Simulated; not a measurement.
# Si4Ta4Ir4, r2SCAN: a self-consistent calculation at fixed positions

Program: an electronic-structure code (development build), plane waves with its own PAW datasets. The cell matches entry 7222613 of the Crystallography Open Database, at 1.036 times its volume per atom.

## Input

Lengths are in Å, energies in eV and positions fractional. Keys for the starting density, mixing and convergence are left out.

```yaml
crystal:
  lattice:
    - [6.45601588, 0.0, 0.0]
    - [0.0, 3.83135925, 0.0]
    - [0.0, 0.0, 7.35312598]
  atoms:
    - { symbol: Si, position: [0.7327, 0.25, 0.3772] }
    - { symbol: Si, position: [0.7673, 0.75, 0.8772] }
    - { symbol: Si, position: [0.2327, 0.25, 0.1228] }
    - { symbol: Si, position: [0.2673, 0.75, 0.6228] }
    - { symbol: Ta, position: [0.97618, 0.25, 0.6721] }
    - { symbol: Ta, position: [0.52382, 0.75, 0.1721] }
    - { symbol: Ta, position: [0.47618, 0.25, 0.8279] }
    - { symbol: Ta, position: [0.02382, 0.75, 0.3279] }
    - { symbol: Ir, position: [0.35459, 0.25, 0.43558] }
    - { symbol: Ir, position: [0.14541, 0.75, 0.93558] }
    - { symbol: Ir, position: [0.85459, 0.25, 0.06442] }
    - { symbol: Ir, position: [0.64541, 0.75, 0.56442] }
kpoints:
  mp_grid: { grid: [3, 5, 3], shift: [0.5, 0.5, 0.0] }
magnetization:
  spin_polarized: false
scf:
  occupations: { method: fermi_dirac }
  lower_state_search: "off"
hamiltonian:
  pseudopotentials: { kind: paw }
  xc: r2scan
basis:
  ecutwfc: 500
```

## Result

- Free energy: -90138.8515 eV per cell, -7511.5710 eV per atom (its zero depends on the PAW datasets)
- Energy extrapolated to zero smearing: -90138.8038 eV per cell
- Valence electrons: 136
- k-points at the start of the run: 12
- Spin: not polarised

Electrons near each atom are the smooth valence density's integral over a sphere (radii in Å: Si 1.40, Ta 1.40, Ir 1.40). The spheres may overlap, only waves up to 11 Å⁻¹ are summed, and the values aren't ionic charges.

| Atom | Electrons |
|---|---|
| Si 1 | 4.15 |
| Si 2 | 4.15 |
| Si 3 | 4.15 |
| Si 4 | 4.15 |
| Ta 5 | 11.11 |
| Ta 6 | 11.11 |
| Ta 7 | 11.11 |
| Ta 8 | 11.11 |
| Ir 9 | 16.35 |
| Ir 10 | 16.35 |
| Ir 11 | 16.35 |
| Ir 12 | 16.35 |

Long-wave Fourier components of the smooth valence density, as its integral over the cell times exp(-iG·r), in electrons:

| h k l | d, Å | Re | Im |
|---|---|---|---|
| 1 0 1 | 4.851 | 13.4 | 0.00 |
| 1 0 -1 | 4.851 | 13.4 | 0.00 |
| 0 0 2 | 3.677 | 15.0 | 0.00 |
| 0 1 1 | 3.398 | 4.63 | 0.00 |
| 0 1 -1 | 3.398 | -4.63 | 0.00 |
| 2 0 0 | 3.228 | 11.0 | 0.00 |
| 1 0 2 | 3.195 | 22.7 | 0.00 |
| 1 0 -2 | 3.195 | -22.7 | 0.00 |
| 1 1 1 | 3.007 | 24.2 | 0.00 |
| 1 1 -1 | 3.007 | 24.2 | 0.00 |
| 1 -1 1 | 3.007 | -24.2 | 0.00 |
| 1 -1 -1 | 3.007 | -24.2 | 0.00 |
| 2 0 1 | 2.956 | 7.75 | 0.00 |
| 2 0 -1 | 2.956 | -7.75 | 0.00 |

This state isn't known to be the ground state.
